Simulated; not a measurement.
# Ru4Sb4Se4, r2SCAN: a self-consistent calculation at fixed positions

Program: an electronic-structure code (development build), plane waves with its own PAW datasets. The cell is a slab in vacuum. It was generated, and needn't be a real material.

## Input

Lengths are in Å, energies in eV and positions fractional. Keys for the starting density, mixing and convergence are left out.

```yaml
crystal:
  lattice:
    - [6.229859, 0.0, 0.0]
    - [0.011499, -6.182624, 0.0]
    - [0.0, 0.0, 21.81429459]
  atoms:
    - { symbol: Ru, position: [0.008922, 0.986706, 0.42215878] }
    - { symbol: Ru, position: [0.497842, 0.026061, 0.56941227] }
    - { symbol: Ru, position: [0.994541, 0.499931, 0.57032347] }
    - { symbol: Ru, position: [0.472267, 0.502666, 0.42577437] }
    - { symbol: Sb, position: [0.607049, 0.641626, 0.61034725] }
    - { symbol: Sb, position: [0.124754, 0.406125, 0.39414608] }
    - { symbol: Sb, position: [0.363288, 0.871408, 0.46874451] }
    - { symbol: Sb, position: [0.900986, 0.161018, 0.52908048] }
    - { symbol: Se, position: [0.379205, 0.377085, 0.53681788] }
    - { symbol: Se, position: [0.839223, 0.624971, 0.46124734] }
    - { symbol: Se, position: [0.584827, 0.110506, 0.38965276] }
    - { symbol: Se, position: [0.113139, 0.875575, 0.60022118] }
kpoints:
  mp_grid: { grid: [3, 3, 1], shift: [0.5, 0.0, 0.0] }
magnetization:
  spin_polarized: false
scf:
  occupations: { method: fermi_dirac }
  lower_state_search: "off"
hamiltonian:
  pseudopotentials: { kind: paw }
  xc: r2scan
efield:
  axis: 3
  dipole_correction: true
basis:
  ecutwfc: 500
```

## Result

- Free energy: -71467.9123 eV per cell, -5955.6594 eV per atom (its zero depends on the PAW datasets)
- Energy extrapolated to zero smearing: -71467.7196 eV per cell
- Valence electrons: 188
- k-points at the start of the run: 5
- Spin: not polarised

Electrons near each atom are the smooth valence density's integral over a sphere (radii in Å: Ru 1.40, Sb 1.40, Se 1.40). The spheres may overlap, only waves up to 11 Å⁻¹ are summed, and the values aren't ionic charges.

| Atom | Electrons |
|---|---|
| Ru 1 | 15.06 |
| Ru 2 | 15.20 |
| Ru 3 | 15.22 |
| Ru 4 | 15.31 |
| Sb 5 | 13.06 |
| Sb 6 | 13.21 |
| Sb 7 | 13.27 |
| Sb 8 | 13.27 |
| Se 9 | 15.17 |
| Se 10 | 15.08 |
| Se 11 | 14.95 |
| Se 12 | 15.03 |

Long-wave Fourier components of the smooth valence density, as its integral over the cell times exp(-iG·r), in electrons:

| h k l | d, Å | Re | Im |
|---|---|---|---|
| 0 0 1 | 21.814 | -165 | -1.96 |
| 0 0 2 | 10.907 | 105 | 2.45 |
| 0 0 3 | 7.271 | -32.5 | -0.91 |
| 1 0 0 | 6.230 | -3.07 | -6.03 |
| 0 1 0 | 6.183 | -2.29 | 1.37 |
| 1 0 1 | 5.990 | 1.89 | 6.92 |
| 1 0 -1 | 5.990 | 2.18 | 4.07 |
| 0 1 1 | 5.948 | -10.0 | -1.30 |
| 0 1 -1 | 5.948 | 15.0 | -0.31 |
| 0 0 4 | 5.454 | -26.6 | -2.04 |
| 1 0 2 | 5.410 | -0.21 | -6.19 |
| 1 0 -2 | 5.410 | 0.77 | -1.57 |
| 0 1 2 | 5.379 | 12.5 | -0.49 |
| 0 1 -2 | 5.379 | -18.5 | -0.80 |

This state isn't known to be the ground state.
